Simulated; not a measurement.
# Hg4In4Sb, r2SCAN: a self-consistent calculation at fixed positions

Program: an electronic-structure code (development build), plane waves with its own PAW datasets. The cell is a crystal's, with a point defect. It was generated, and needn't be a real material.

## Input

Lengths are in Å, energies in eV and positions fractional. Keys for the starting density, mixing and convergence are left out.

```yaml
crystal:
  lattice:
    - [5.457286, 3.207129, 0.026613]
    - [-3.581243, 4.214968, 4.545806]
    - [-0.021508, -2.0634, 4.486361]
  atoms:
    - { symbol: Hg, position: [0.016537, 0.987443, 0.974656] }
    - { symbol: Hg, position: [0.986773, 0.50814, 0.485319] }
    - { symbol: Hg, position: [0.503577, 0.746723, 0.266022] }
    - { symbol: Hg, position: [0.501848, 0.258564, 0.747131] }
    - { symbol: In, position: [0.248431, 0.376632, 0.113941] }
    - { symbol: In, position: [0.239385, 0.856729, 0.61973] }
    - { symbol: In, position: [0.721278, 0.134458, 0.349144] }
    - { symbol: In, position: [0.746322, 0.635569, 0.867052] }
    - { symbol: Sb, position: [0.635409, 0.962646, 0.832703] }
kpoints:
  mp_grid: { grid: [3, 3, 4], shift: [0.0, 0.0, 0.0] }
magnetization:
  spin_polarized: false
scf:
  occupations: { method: cold, width: 0.1003 }
  lower_state_search: "off"
hamiltonian:
  pseudopotentials: { kind: paw }
  xc: r2scan
basis:
  ecutwfc: 500
```

## Result

- Free energy: -84249.3911 eV per cell, -9361.0435 eV per atom (its zero depends on the PAW datasets)
- Energy extrapolated to zero smearing: -84249.3881 eV per cell
- Valence electrons: 147
- k-points at the start of the run: 19
- Spin: not polarised

Electrons near each atom are the smooth valence density's integral over a sphere (radii in Å: Hg 1.40, In 1.40, Sb 1.40). The spheres may overlap, only waves up to 11 Å⁻¹ are summed, and the values aren't ionic charges.

| Atom | Electrons |
|---|---|
| Hg 1 | 18.85 |
| Hg 2 | 18.62 |
| Hg 3 | 18.86 |
| Hg 4 | 18.97 |
| In 5 | 11.38 |
| In 6 | 11.54 |
| In 7 | 11.66 |
| In 8 | 11.62 |
| Sb 9 | 14.25 |

Long-wave Fourier components of the smooth valence density, as its integral over the cell times exp(-iG·r), in electrons:

| h k l | d, Å | Re | Im |
|---|---|---|---|
| 0 1 0 | 6.736 | 10.4 | 6.43 |
| 1 0 0 | 6.173 | -10.0 | 9.74 |
| 1 -1 0 | 4.706 | -5.60 | 4.53 |
| 0 0 1 | 4.580 | 4.79 | 10.8 |
| 0 1 1 | 4.505 | 27.3 | 10.7 |
| 1 1 0 | 4.411 | -8.34 | 8.07 |
| 1 -1 -1 | 4.094 | 7.33 | 3.45 |
| 1 0 -1 | 4.043 | 4.32 | 5.62 |
| 1 0 1 | 3.397 | -6.56 | -1.72 |
| 0 2 0 | 3.368 | 4.74 | 5.98 |
| 0 1 -1 | 3.331 | 9.41 | -11.0 |
| 1 1 1 | 3.308 | -8.80 | 1.54 |
| 0 2 1 | 3.245 | 0.01 | 12.1 |
| 1 -2 -1 | 3.128 | 6.97 | -0.82 |

This state isn't known to be the ground state.
